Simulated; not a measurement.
# Mn2Ga4W4, r2SCAN: a self-consistent calculation at fixed positions

Program: an electronic-structure code (development build), plane waves with its own PAW datasets. The cell is a known structure type with other elements put in, at an estimated volume. It was generated, and needn't be a real material.

## Input

Lengths are in Å, energies in eV and positions fractional. Keys for the starting density, mixing and convergence are left out.

```yaml
crystal:
  lattice:
    - [6.458413, 0.0, 0.0]
    - [0.0, 6.458413, 0.0]
    - [0.0, 0.0, 3.527236]
  atoms:
    - { symbol: Mn, position: [0.0, 0.0, 0.0] }
    - { symbol: Mn, position: [0.5, 0.5, 0.0] }
    - { symbol: Ga, position: [0.39, 0.89, 0.0] }
    - { symbol: Ga, position: [0.11, 0.39, 0.0] }
    - { symbol: Ga, position: [0.61, 0.11, 0.0] }
    - { symbol: Ga, position: [0.89, 0.61, 0.0] }
    - { symbol: W, position: [0.18, 0.68, 0.5] }
    - { symbol: W, position: [0.32, 0.18, 0.5] }
    - { symbol: W, position: [0.82, 0.32, 0.5] }
    - { symbol: W, position: [0.68, 0.82, 0.5] }
kpoints:
  mp_grid: { grid: [3, 3, 5], shift: [0.5, 0.5, 0.5] }
magnetization:
  spin_polarized: false
scf:
  occupations: { method: fermi_dirac }
  lower_state_search: "off"
hamiltonian:
  pseudopotentials: { kind: paw }
  xc: r2scan
basis:
  ecutwfc: 500
```

## Result

- Free energy: -64550.9337 eV per cell, -6455.0934 eV per atom (its zero depends on the PAW datasets)
- Energy extrapolated to zero smearing: -64550.7380 eV per cell
- Valence electrons: 138
- k-points at the start of the run: 9
- Spin: not polarised

Electrons near each atom are the smooth valence density's integral over a sphere (radii in Å: Mn 1.40, Ga 1.40, W 1.40). The spheres may overlap, only waves up to 11 Å⁻¹ are summed, and the values aren't ionic charges.

| Atom | Electrons |
|---|---|
| Mn 1 | 14.50 |
| Mn 2 | 14.50 |
| Ga 3 | 13.14 |
| Ga 4 | 13.14 |
| Ga 5 | 13.14 |
| Ga 6 | 13.14 |
| W 7 | 12.42 |
| W 8 | 12.42 |
| W 9 | 12.42 |
| W 10 | 12.42 |

Long-wave Fourier components of the smooth valence density, as its integral over the cell times exp(-iG·r), in electrons:

| h k l | d, Å | Re | Im |
|---|---|---|---|
| 1 1 0 | 4.567 | -8.10 | 0.00 |
| 1 -1 0 | 4.567 | -8.10 | 0.00 |
| 0 0 1 | 3.527 | 27.8 | 0.00 |
| 0 2 0 | 3.229 | 8.71 | 0.00 |
| 2 0 0 | 3.229 | 8.71 | 0.00 |
| 1 2 0 | 2.888 | 2.86 | 0.00 |
| 1 -2 0 | 2.888 | -2.86 | 0.00 |
| 2 1 0 | 2.888 | -2.86 | 0.00 |
| 2 -1 0 | 2.888 | 2.86 | 0.00 |
| 1 1 1 | 2.792 | 3.88 | 0.00 |
| 1 1 -1 | 2.792 | 3.88 | 0.00 |
| 1 -1 1 | 2.792 | 3.88 | 0.00 |
| 1 -1 -1 | 2.792 | 3.88 | 0.00 |
| 0 2 1 | 2.382 | 36.9 | 0.00 |

This state isn't known to be the ground state.
